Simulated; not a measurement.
# Ce2Zn2Cs2Se6, PBE: a self-consistent calculation at fixed positions

Program: an electronic-structure code (development build), plane waves with its own PAW datasets. The cell is a known structure type with other elements put in, at an estimated volume. It was generated, and needn't be a real material.

## Input

Lengths are in Å, energies in eV and positions fractional. Keys for the starting density, mixing and convergence are left out.

```yaml
crystal:
  lattice:
    - [4.340294, 0.0, 0.0]
    - [2.170147, -7.792609, 0.0]
    - [0.0, 0.0, -11.29863]
  atoms:
    - { symbol: Ce, position: [0.0, 0.0, 0.0] }
    - { symbol: Ce, position: [0.0, 0.0, 0.5] }
    - { symbol: Zn, position: [0.45987, 0.08026, 0.75] }
    - { symbol: Zn, position: [0.54013, 0.91974, 0.25] }
    - { symbol: Cs, position: [0.74216, 0.51568, 0.75] }
    - { symbol: Cs, position: [0.25784, 0.48432, 0.25] }
    - { symbol: Se, position: [0.06045, 0.8791, 0.75] }
    - { symbol: Se, position: [0.93955, 0.1209, 0.25] }
    - { symbol: Se, position: [0.37639, 0.24722, 0.94648] }
    - { symbol: Se, position: [0.62361, 0.75278, 0.44648] }
    - { symbol: Se, position: [0.62361, 0.75278, 0.05352] }
    - { symbol: Se, position: [0.37639, 0.24722, 0.55352] }
kpoints:
  mp_grid: { grid: [4, 3, 2], shift: [0.0, 0.5, 0.0] }
magnetization:
  spin_polarized: false
scf:
  occupations: { method: cold, width: 0.0104 }
  lower_state_search: "off"
hamiltonian:
  pseudopotentials: { kind: paw }
  xc: pbe
basis:
  ecutwfc: 420
```

## Result

- Free energy: -63961.0249 eV per cell, -5330.0854 eV per atom (its zero depends on the PAW datasets)
- Energy extrapolated to zero smearing: -63961.0245 eV per cell
- Valence electrons: 162
- k-points at the start of the run: 14
- Spin: not polarised

Electrons near each atom are the smooth valence density's integral over a sphere (radii in Å: Ce 1.40, Zn 1.40, Cs 1.40, Se 1.40). The spheres may overlap, only waves up to 11 Å⁻¹ are summed, and the values aren't ionic charges.

| Atom | Electrons |
|---|---|
| Ce 1 | 9.29 |
| Ce 2 | 9.29 |
| Zn 3 | 11.12 |
| Zn 4 | 11.12 |
| Cs 5 | 6.70 |
| Cs 6 | 6.70 |
| Se 7 | 15.07 |
| Se 8 | 15.07 |
| Se 9 | 15.05 |
| Se 10 | 15.05 |
| Se 11 | 15.05 |
| Se 12 | 15.05 |

Long-wave Fourier components of the smooth valence density, as its integral over the cell times exp(-iG·r), in electrons:

| h k l | d, Å | Re | Im |
|---|---|---|---|
| 0 1 0 | 7.793 | 47.9 | 0.00 |
| 0 1 1 | 6.415 | 8.40 | 0.00 |
| 0 1 -1 | 6.415 | -8.40 | 0.00 |
| 0 1 2 | 4.574 | -10.4 | 0.00 |
| 0 1 -2 | 4.574 | -10.4 | 0.00 |
| 1 0 0 | 4.181 | -18.4 | 0.00 |
| 1 1 0 | 4.181 | -18.4 | 0.00 |
| 1 0 1 | 3.921 | 16.7 | 0.00 |
| 1 0 -1 | 3.921 | -16.7 | 0.00 |
| 1 1 1 | 3.921 | -16.7 | 0.00 |
| 1 1 -1 | 3.921 | 16.7 | 0.00 |
| 0 2 0 | 3.896 | -17.1 | 0.00 |
| 0 2 1 | 3.683 | -6.71 | 0.00 |
| 0 2 -1 | 3.683 | 6.71 | 0.00 |

This state isn't known to be the ground state.
